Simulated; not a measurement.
# O4Ba2Ti2, PBE0: a self-consistent calculation at fixed positions

Program: an electronic-structure code (development build), plane waves with its own PAW datasets. The cell is a known structure type with other elements put in, at an estimated volume. It was generated, and needn't be a real material.

## Input

Lengths are in Å, energies in eV and positions fractional. Keys for the starting density, mixing and convergence are left out.

```yaml
crystal:
  lattice:
    - [2.90033525, 4.64761648, 0.0]
    - [2.90033525, -4.64761648, 0.0]
    - [0.0, 0.0, -4.80944792]
  atoms:
    - { symbol: O, position: [0.33, 0.17, 0.75] }
    - { symbol: O, position: [0.67, 0.83, 0.25] }
    - { symbol: O, position: [0.17, 0.33, 0.25] }
    - { symbol: O, position: [0.83, 0.67, 0.75] }
    - { symbol: Ba, position: [0.345, 0.655, 0.75] }
    - { symbol: Ba, position: [0.655, 0.345, 0.25] }
    - { symbol: Ti, position: [0.0, 0.0, 0.0] }
    - { symbol: Ti, position: [0.0, 0.0, 0.5] }
kpoints:
  mp_grid: { grid: [2, 2, 2], shift: [0, 0, 0] }
magnetization:
  spin_polarized: false
scf:
  occupations: { method: gaussian, width: 0.0527 }
hamiltonian:
  pseudopotentials: { kind: paw }
  xc: pbe0
basis:
  ecutwfc: 420
```

## Result

The hybrid ran on the mesh above. Its free energy and density were then corrected to a 4×4×4 mesh, by adding the change that a PBE run showed between the two meshes.

- Free energy: -19184.1426 eV per cell, -2398.0178 eV per atom (its zero depends on the PAW datasets)
- Valence electrons: 68
- k-points at the start of the run: 6
- Spin: not polarised

Electrons near each atom are the smooth valence density's integral over a sphere (radii in Å: O 0.95, Ba 1.40, Ti 1.40). The spheres may overlap, only waves up to 11 Å⁻¹ are summed, and the values aren't ionic charges.

| Atom | Electrons |
|---|---|
| O 1 | 5.72 |
| O 2 | 5.72 |
| O 3 | 5.72 |
| O 4 | 5.72 |
| Ba 5 | 7.42 |
| Ba 6 | 7.42 |
| Ti 7 | 11.61 |
| Ti 8 | 11.61 |

Long-wave Fourier components of the smooth valence density, as its integral over the cell times exp(-iG·r), in electrons:

| h k l | d, Å | Re | Im |
|---|---|---|---|
| 0 1 0 | 4.921 | 12.1 | 0.00 |
| 1 0 0 | 4.921 | 12.1 | 0.00 |
| 1 -1 0 | 4.648 | 26.0 | 0.00 |
| 0 1 1 | 3.440 | -6.97 | 0.00 |
| 0 1 -1 | 3.440 | 6.97 | 0.00 |
| 1 0 1 | 3.440 | 6.97 | 0.00 |
| 1 0 -1 | 3.440 | -6.97 | 0.00 |
| 1 -1 1 | 3.342 | 8.50 | 0.00 |
| 1 -1 -1 | 3.342 | -8.50 | 0.00 |
| 1 1 0 | 2.900 | 3.01 | 0.00 |
| 1 -2 0 | 2.733 | 19.0 | 0.00 |
| 2 -1 0 | 2.733 | 19.0 | 0.00 |
| 0 2 0 | 2.461 | 2.36 | 0.00 |
| 2 0 0 | 2.461 | 2.36 | 0.00 |

This state isn't known to be the ground state.
